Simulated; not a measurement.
# PdMn3N, PBE0: a self-consistent calculation at fixed positions

Program: an electronic-structure code (development build), plane waves with its own PAW datasets. The cell is strained, with displaced atoms. It was generated, and needn't be a real material.

## Input

Lengths are in Å, energies in eV and positions fractional. Keys for the starting density, mixing and convergence are left out.

```yaml
crystal:
  lattice:
    - [3.986942, -0.009974, -0.006014]
    - [-0.009974, 3.993785, -0.00654]
    - [-0.006014, -0.00654, 3.986036]
  atoms:
    - { symbol: Pd, position: [0.003271, 0.012003, 0.972246], spin: 1.0 }
    - { symbol: Mn, position: [0.941996, 0.494803, 0.443814], spin: 4.5 }
    - { symbol: Mn, position: [0.436123, 0.980855, 0.520629], spin: 4.5 }
    - { symbol: Mn, position: [0.512977, 0.400383, 0.022618], spin: 4.5 }
    - { symbol: "N", position: [0.520913, 0.486139, 0.491505] }
kpoints:
  mp_grid: { grid: [5, 5, 5], shift: [0, 0, 0] }
magnetization:
  spin_polarized: true
scf:
  occupations: { method: fermi_dirac }
hamiltonian:
  pseudopotentials: { kind: paw }
  xc: pbe0
basis:
  ecutwfc: 420
```

## Result

- Free energy: -19053.9255 eV per cell, -3810.7851 eV per atom (its zero depends on the PAW datasets)
- Energy extrapolated to zero smearing: -19053.9185 eV per cell
- Valence electrons: 68
- k-points at the start of the run: 63
- Spin: collinear
- Total spin moment of the cell: about 4.0 μB

Electrons near each atom are the smooth valence density's integral over a sphere (radii in Å: Pd 1.40, Mn 1.40, N 1.02). The spheres may overlap, only waves up to 11 Å⁻¹ are summed, and the values aren't ionic charges. The spin moments are the program's own, from other spheres that don't overlap.

| Atom | Electrons | Spin moment, μB |
|---|---|---|
| Pd 1 | 17.55 | 0.07 |
| Mn 2 | 15.08 | 3.06 |
| Mn 3 | 14.61 | 3.61 |
| Mn 4 | 14.81 | -3.40 |
| N 5 | 5.30 | -0.04 |

Long-wave Fourier components of the smooth valence density, as its integral over the cell times exp(-iG·r), in electrons:

| h k l | d, Å | Re | Im |
|---|---|---|---|
| 0 1 0 | 3.994 | 0.20 | -7.40 |
| 1 0 0 | 3.987 | -1.70 | 0.82 |
| 0 0 1 | 3.986 | -1.41 | -2.07 |
| 1 -1 0 | 2.829 | 2.88 | -12.7 |
| 0 1 -1 | 2.826 | 6.68 | -15.2 |
| 1 0 -1 | 2.823 | 2.77 | 1.50 |
| 0 1 1 | 2.817 | 4.71 | 0.76 |
| 1 0 1 | 2.815 | 6.61 | -0.27 |
| 1 1 0 | 2.814 | 4.99 | -4.95 |
| 1 -1 1 | 2.307 | 26.8 | 2.76 |
| 1 -1 -1 | 2.307 | 30.0 | -1.68 |
| 1 1 -1 | 2.304 | 28.0 | 8.88 |
| 1 1 1 | 2.294 | 28.2 | 13.1 |
| 0 2 0 | 1.997 | 26.6 | 8.68 |

This state isn't known to be the ground state.
